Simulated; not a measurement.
# S6Tl6C2Se, PBE: a self-consistent calculation at fixed positions

Program: an electronic-structure code (development build), plane waves with its own PAW datasets. The cell is a crystal's, with a point defect. It was generated, and needn't be a real material.

## Input

Lengths are in Å, energies in eV and positions fractional. Keys for the starting density, mixing and convergence are left out.

```yaml
crystal:
  lattice:
    - [5.579422, -0.088376, -0.060726]
    - [-0.15745, 9.854397, 0.012987]
    - [-1.04351, 0.024227, 6.760185]
  atoms:
    - { symbol: S, position: [0.680286, 0.242807, 0.446948] }
    - { symbol: S, position: [0.311896, 0.736774, 0.554031] }
    - { symbol: Tl, position: [0.72404, 0.558045, 0.328236] }
    - { symbol: Tl, position: [0.247207, 0.061262, 0.66713] }
    - { symbol: Tl, position: [0.271287, 0.441609, 0.66422] }
    - { symbol: Tl, position: [0.733204, 0.954659, 0.325901] }
    - { symbol: C, position: [0.400575, 0.252362, 0.243916] }
    - { symbol: C, position: [0.604807, 0.75345, 0.756604] }
    - { symbol: S, position: [0.228924, 0.08517, 0.174754] }
    - { symbol: S, position: [0.739249, 0.594994, 0.834008] }
    - { symbol: S, position: [0.751864, 0.908433, 0.824225] }
    - { symbol: S, position: [0.242824, 0.413988, 0.148814] }
    - { symbol: Tl, position: [0.840444, 0.248339, 0.960404] }
    - { symbol: Tl, position: [0.185254, 0.750777, 0.020346] }
    - { symbol: Se, position: [0.189162, 0.592718, 0.388213] }
kpoints:
  mp_grid: { grid: [3, 2, 3], shift: [0.0, 0.5, 0.5] }
magnetization:
  spin_polarized: false
scf:
  occupations: { method: fermi_dirac }
  lower_state_search: "off"
hamiltonian:
  pseudopotentials: { kind: paw }
  xc: pbe
basis:
  ecutwfc: 420
```

## Result

- Free energy: -80041.9459 eV per cell, -5336.1297 eV per atom (its zero depends on the PAW datasets)
- Energy extrapolated to zero smearing: -80041.8533 eV per cell
- Valence electrons: 138
- k-points at the start of the run: 9
- Spin: not polarised

Electrons near each atom are the smooth valence density's integral over a sphere (radii in Å: S 1.32, Tl 1.40, C 1.06, Se 1.40). The spheres may overlap, only waves up to 11 Å⁻¹ are summed, and the values aren't ionic charges.

| Atom | Electrons |
|---|---|
| S 1 | 5.26 |
| S 2 | 5.96 |
| Tl 3 | 11.29 |
| Tl 4 | 11.13 |
| Tl 5 | 11.36 |
| Tl 6 | 11.15 |
| C 7 | 3.66 |
| C 8 | 3.92 |
| S 9 | 5.30 |
| S 10 | 5.43 |
| S 11 | 5.48 |
| S 12 | 5.40 |
| Tl 13 | 11.17 |
| Tl 14 | 11.19 |
| Se 15 | 15.97 |

Long-wave Fourier components of the smooth valence density, as its integral over the cell times exp(-iG·r), in electrons:

| h k l | d, Å | Re | Im |
|---|---|---|---|
| 0 1 0 | 9.851 | -12.5 | 7.64 |
| 0 0 1 | 6.748 | -10.0 | -8.25 |
| 0 1 1 | 5.573 | 11.7 | 2.15 |
| 0 1 -1 | 5.562 | 5.73 | -11.9 |
| 1 0 0 | 5.503 | 2.33 | -13.8 |
| 0 2 0 | 4.925 | 8.28 | -15.0 |
| 1 -1 0 | 4.869 | -7.30 | 10.8 |
| 1 1 0 | 4.742 | 4.13 | 12.1 |
| 1 0 -1 | 4.653 | 3.41 | 10.8 |
| 1 -1 -1 | 4.253 | -1.69 | -12.2 |
| 1 1 -1 | 4.163 | -5.92 | -9.88 |
| 0 2 1 | 3.982 | -32.5 | 4.43 |
| 0 2 -1 | 3.974 | -15.6 | 16.5 |
| 1 0 1 | 3.960 | 14.9 | 6.70 |

This state isn't known to be the ground state.
